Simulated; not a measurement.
# Hf4CuSi4, PBE: a self-consistent calculation at fixed positions

Program: an electronic-structure code (development build), plane waves with its own PAW datasets. The cell is strained, with displaced atoms. It was generated, and needn't be a real material.

## Input

Lengths are in Å, energies in eV and positions fractional. Keys for the starting density, mixing and convergence are left out.

```yaml
crystal:
  lattice:
    - [-0.077732, 3.934141, 0.056162]
    - [4.952775, -2.067552, 0.034946]
    - [-2.070994, 1.884609, -8.281513]
  atoms:
    - { symbol: Hf, position: [0.113098, 0.845076, 0.64247] }
    - { symbol: Hf, position: [0.877955, 0.182628, 0.402839] }
    - { symbol: Hf, position: [0.73991, 0.343246, 0.847031] }
    - { symbol: Hf, position: [0.225678, 0.632013, 0.14706] }
    - { symbol: Cu, position: [0.006377, 0.986419, 0.001569] }
    - { symbol: Si, position: [0.386822, 0.387079, 0.618911] }
    - { symbol: Si, position: [0.617538, 0.631462, 0.391493] }
    - { symbol: Si, position: [0.471087, 0.776888, 0.849355] }
    - { symbol: Si, position: [0.577236, 0.220545, 0.160696] }
kpoints:
  mp_grid: { grid: [5, 4, 2], shift: [0.0, 0.5, 0.5] }
magnetization:
  spin_polarized: false
scf:
  occupations: { method: fermi_dirac }
  lower_state_search: "off"
hamiltonian:
  pseudopotentials: { kind: paw }
  xc: pbe
basis:
  ecutwfc: 420
```

## Result

- Free energy: -72059.6751 eV per cell, -8006.6306 eV per atom (its zero depends on the PAW datasets)
- Energy extrapolated to zero smearing: -72059.6115 eV per cell
- Valence electrons: 139
- k-points at the start of the run: 20
- Spin: not polarised

Electrons near each atom are the smooth valence density's integral over a sphere (radii in Å: Hf 1.40, Cu 1.40, Si 1.40). The spheres may overlap, only waves up to 11 Å⁻¹ are summed, and the values aren't ionic charges.

| Atom | Electrons |
|---|---|
| Hf 1 | 24.00 |
| Hf 2 | 23.96 |
| Hf 3 | 23.97 |
| Hf 4 | 23.94 |
| Cu 5 | 18.75 |
| Si 6 | 3.72 |
| Si 7 | 3.54 |
| Si 8 | 3.75 |
| Si 9 | 3.61 |

Long-wave Fourier components of the smooth valence density, as its integral over the cell times exp(-iG·r), in electrons:

| h k l | d, Å | Re | Im |
|---|---|---|---|
| 0 0 1 | 8.280 | 10.3 | 5.47 |
| 0 1 0 | 4.755 | 8.70 | -2.29 |
| 0 1 -1 | 4.658 | -11.2 | -0.21 |
| 0 0 2 | 4.140 | 5.18 | -1.49 |
| 0 1 1 | 3.738 | -9.01 | 10.5 |
| 1 -1 1 | 3.659 | 41.8 | -2.38 |
| 0 1 -2 | 3.601 | -33.0 | -5.40 |
| 1 0 0 | 3.585 | 40.3 | 0.89 |
| 1 -1 0 | 3.553 | -22.8 | -3.51 |
| 1 0 1 | 3.410 | -14.4 | -4.13 |
| 1 0 -1 | 3.182 | 7.65 | -3.58 |
| 1 -1 2 | 3.173 | 7.31 | 6.15 |
| 1 -1 -1 | 2.975 | -35.7 | -6.75 |
| 1 0 2 | 2.847 | -38.0 | -0.42 |

This state isn't known to be the ground state.
